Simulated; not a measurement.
# As2CaZn2, PBE: a self-consistent calculation at fixed positions

Program: an electronic-structure code (development build), plane waves with its own PAW datasets. The cell is strained, with displaced atoms. It was generated, and needn't be a real material.

## Input

Lengths are in Å, energies in eV and positions fractional. Keys for the starting density, mixing and convergence are left out.

```yaml
crystal:
  lattice:
    - [4.070081, 0.033278, 0.072254]
    - [-2.006221, 3.467411, -0.019681]
    - [0.121697, 0.031985, 6.690568]
  atoms:
    - { symbol: As, position: [0.333132, 0.670161, 0.259519] }
    - { symbol: As, position: [0.677671, 0.337373, 0.735913] }
    - { symbol: Ca, position: [0.006112, 0.011736, 0.000715] }
    - { symbol: Zn, position: [0.33198, 0.669055, 0.628398] }
    - { symbol: Zn, position: [0.651888, 0.325647, 0.384392] }
kpoints:
  mp_grid: { grid: [5, 5, 3], shift: [0.0, 0.5, 0.5] }
magnetization:
  spin_polarized: false
scf:
  occupations: { method: fermi_dirac }
  lower_state_search: "off"
hamiltonian:
  pseudopotentials: { kind: paw }
  xc: pbe
basis:
  ecutwfc: 420
```

## Result

- Free energy: -18170.0605 eV per cell, -3634.0121 eV per atom (its zero depends on the PAW datasets)
- Energy extrapolated to zero smearing: -18170.0598 eV per cell
- Valence electrons: 64
- k-points at the start of the run: 38
- Spin: not polarised

Electrons near each atom are the smooth valence density's integral over a sphere (radii in Å: As 1.40, Ca 1.40, Zn 1.40). The spheres may overlap, only waves up to 11 Å⁻¹ are summed, and the values aren't ionic charges.

| Atom | Electrons |
|---|---|
| As 1 | 14.36 |
| As 2 | 14.42 |
| Ca 3 | 8.53 |
| Zn 4 | 11.50 |
| Zn 5 | 11.51 |

Long-wave Fourier components of the smooth valence density, as its integral over the cell times exp(-iG·r), in electrons:

| h k l | d, Å | Re | Im |
|---|---|---|---|
| 0 0 1 | 6.687 | -9.25 | 0.55 |
| 1 0 0 | 3.538 | -13.9 | -0.38 |
| 1 -1 0 | 3.488 | -14.3 | 0.05 |
| 0 1 0 | 3.484 | -13.4 | -0.34 |
| 0 0 2 | 3.344 | -14.6 | -0.72 |
| 1 0 1 | 3.174 | 4.93 | 0.26 |
| 1 -1 1 | 3.127 | 19.9 | 0.28 |
| 0 1 1 | 3.101 | 19.7 | -0.51 |
| 1 0 -1 | 3.082 | 21.1 | -1.41 |
| 0 1 -1 | 3.078 | 4.95 | 1.18 |
| 1 -1 -1 | 3.060 | 5.40 | 1.86 |
| 1 0 2 | 2.475 | 2.14 | 0.10 |
| 1 -1 2 | 2.446 | 24.2 | -0.33 |
| 0 1 2 | 2.423 | 23.6 | -1.14 |

This state isn't known to be the ground state.
